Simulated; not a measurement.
# Li4Se8Ga4, r2SCAN: a self-consistent calculation at fixed positions

Program: an electronic-structure code (development build), plane waves with its own PAW datasets. The cell is strained, with displaced atoms. It was generated, and needn't be a real material.

## Input

Lengths are in Å, energies in eV and positions fractional. Keys for the starting density, mixing and convergence are left out.

```yaml
crystal:
  lattice:
    - [6.573256, 0.059987, 0.135348]
    - [0.072323, 8.16107, 0.059317]
    - [0.129465, 0.04706, 6.698999]
  atoms:
    - { symbol: Li, position: [0.409694, 0.879289, 0.126005] }
    - { symbol: Li, position: [0.590893, 0.124157, 0.624826] }
    - { symbol: Li, position: [0.096998, 0.376883, 0.614717] }
    - { symbol: Li, position: [0.913425, 0.624515, 0.122135] }
    - { symbol: Se, position: [0.902234, 0.639228, 0.515467] }
    - { symbol: Se, position: [0.092735, 0.366871, 0.008416] }
    - { symbol: Se, position: [0.593465, 0.132455, 0.012433] }
    - { symbol: Se, position: [0.401374, 0.872488, 0.508973] }
    - { symbol: Se, position: [0.064951, 0.881537, 0.987267] }
    - { symbol: Se, position: [0.934219, 0.123842, 0.482358] }
    - { symbol: Se, position: [0.424464, 0.375535, 0.488873] }
    - { symbol: Se, position: [0.568672, 0.617696, 0.991658] }
    - { symbol: Ga, position: [0.070672, 0.871566, 0.617917] }
    - { symbol: Ga, position: [0.931588, 0.12879, 0.120883] }
    - { symbol: Ga, position: [0.435962, 0.374558, 0.128779] }
    - { symbol: Ga, position: [0.571141, 0.624503, 0.627431] }
kpoints:
  mp_grid: { grid: [3, 3, 3], shift: [0.5, 0.0, 0.0] }
magnetization:
  spin_polarized: false
scf:
  occupations: { method: fermi_dirac }
  lower_state_search: "off"
hamiltonian:
  pseudopotentials: { kind: paw }
  xc: r2scan
basis:
  ecutwfc: 500
```

## Result

- Free energy: -59822.9227 eV per cell, -3738.9327 eV per atom (its zero depends on the PAW datasets)
- Energy extrapolated to zero smearing: -59822.9227 eV per cell
- Valence electrons: 192
- k-points at the start of the run: 14
- Spin: not polarised

Electrons near each atom are the smooth valence density's integral over a sphere (radii in Å: Li 1.40, Se 1.40, Ga 1.40). The spheres may overlap, only waves up to 11 Å⁻¹ are summed, and the values aren't ionic charges.

| Atom | Electrons |
|---|---|
| Li 1 | 2.83 |
| Li 2 | 2.83 |
| Li 3 | 2.91 |
| Li 4 | 2.83 |
| Se 5 | 15.25 |
| Se 6 | 15.20 |
| Se 7 | 15.22 |
| Se 8 | 15.22 |
| Se 9 | 15.18 |
| Se 10 | 15.18 |
| Se 11 | 15.17 |
| Se 12 | 15.19 |
| Ga 13 | 12.27 |
| Ga 14 | 12.25 |
| Ga 15 | 12.23 |
| Ga 16 | 12.18 |

Long-wave Fourier components of the smooth valence density, as the integral over the cell of the density times exp(-iG·r), in electrons:

| h k l | d, Å | Re | Im |
|---|---|---|---|
| 0 1 0 | 8.159 | 0.52 | -0.90 |
| 0 0 1 | 6.694 | -0.20 | -0.72 |
| 1 0 0 | 6.569 | 0.50 | -0.33 |
| 0 1 1 | 5.211 | -24.5 | -21.6 |
| 1 1 0 | 5.161 | 27.6 | 0.00 |
| 0 1 -1 | 5.141 | 22.8 | -20.0 |
| 1 -1 0 | 5.073 | 29.0 | -1.32 |
| 1 0 1 | 4.785 | -0.35 | 2.28 |
| 1 0 -1 | 4.598 | -0.24 | 1.32 |
| 1 1 1 | 4.169 | 9.65 | 8.01 |
| 1 -1 1 | 4.087 | 8.83 | 10.9 |
| 0 2 0 | 4.080 | -3.44 | 0.21 |
| 1 1 -1 | 4.011 | -7.07 | 10.2 |
| 1 -1 -1 | 4.001 | -9.62 | 10.8 |

This state isn't known to be the ground state.
